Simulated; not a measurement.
# Rh2GdSb2, PBE: a self-consistent calculation at fixed positions

Program: an electronic-structure code (development build), plane waves with its own PAW datasets. The cell is a known structure type with other elements put in, then strained and with its atoms displaced. It was generated, and needn't be a real material.

## Input

Lengths are in Å, energies in eV and positions fractional. Keys for the starting density, mixing and convergence are left out.

```yaml
crystal:
  lattice:
    - [0.083674, 4.372707, -0.133012]
    - [4.415075, 0.083674, 0.010395]
    - [2.234439, 2.419299, -6.347583]
  atoms:
    - { symbol: Rh, position: [0.764686, 0.248553, 0.493766] }
    - { symbol: Rh, position: [0.256991, 0.766728, 0.489751] }
    - { symbol: Gd, position: [0.010178, 0.990735, 0.993559] }
    - { symbol: Sb, position: [0.320061, 0.312908, 0.358614] }
    - { symbol: Sb, position: [0.674861, 0.682535, 0.63681] }
kpoints:
  mp_grid: { grid: [5, 4, 3], shift: [0.5, 0.5, 0.5] }
magnetization:
  spin_polarized: true
scf:
  occupations: { method: fermi_dirac, width: 0.0204 }
hamiltonian:
  pseudopotentials: { kind: paw }
  xc: pbe
basis:
  ecutwfc: 420
```

## Result

- Free energy: -35105.3657 eV per cell, -7021.0731 eV per atom (its zero depends on the PAW datasets)
- Energy extrapolated to zero smearing: -35105.3611 eV per cell
- Valence electrons: 82
- k-points at the start of the run: 30
- Spin: collinear
- Total spin moment of the cell: about 7.4 μB

Electrons near each atom are the smooth valence density's integral over a sphere (radii in Å: Rh 1.40, Gd 1.40, Sb 1.40). The spheres may overlap, only waves up to 11 Å⁻¹ are summed, and the values aren't ionic charges. The spin moments are the program's own, from other spheres that don't overlap.

| Atom | Electrons | Spin moment, μB |
|---|---|---|
| Rh 1 | 16.99 | 0.03 |
| Rh 2 | 16.98 | 0.03 |
| Gd 3 | 15.53 | 7.03 |
| Sb 4 | 13.83 | -0.01 |
| Sb 5 | 13.70 | -0.01 |

Long-wave Fourier components of the smooth valence density, as its integral over the cell times exp(-iG·r), in electrons:

| h k l | d, Å | Re | Im |
|---|---|---|---|
| 0 0 1 | 6.277 | -31.7 | -1.19 |
| 1 0 1 | 4.202 | 2.98 | -0.58 |
| 0 1 0 | 4.171 | 5.61 | 0.57 |
| 0 1 1 | 4.155 | 1.74 | 0.99 |
| 1 0 0 | 4.047 | 3.72 | -1.01 |
| 1 1 1 | 3.164 | 6.79 | 2.69 |
| 0 0 2 | 3.139 | 29.6 | 3.09 |
| 1 0 2 | 3.117 | 29.4 | 0.99 |
| 0 1 -1 | 3.046 | 26.2 | 0.35 |
| 1 -1 0 | 3.045 | 6.53 | -0.81 |
| 0 1 2 | 3.027 | 28.4 | 2.23 |
| 1 0 -1 | 2.933 | 26.7 | -1.00 |
| 1 1 2 | 2.872 | 20.0 | -0.17 |
| 1 -1 1 | 2.792 | 18.6 | -0.34 |

This state isn't known to be the ground state.
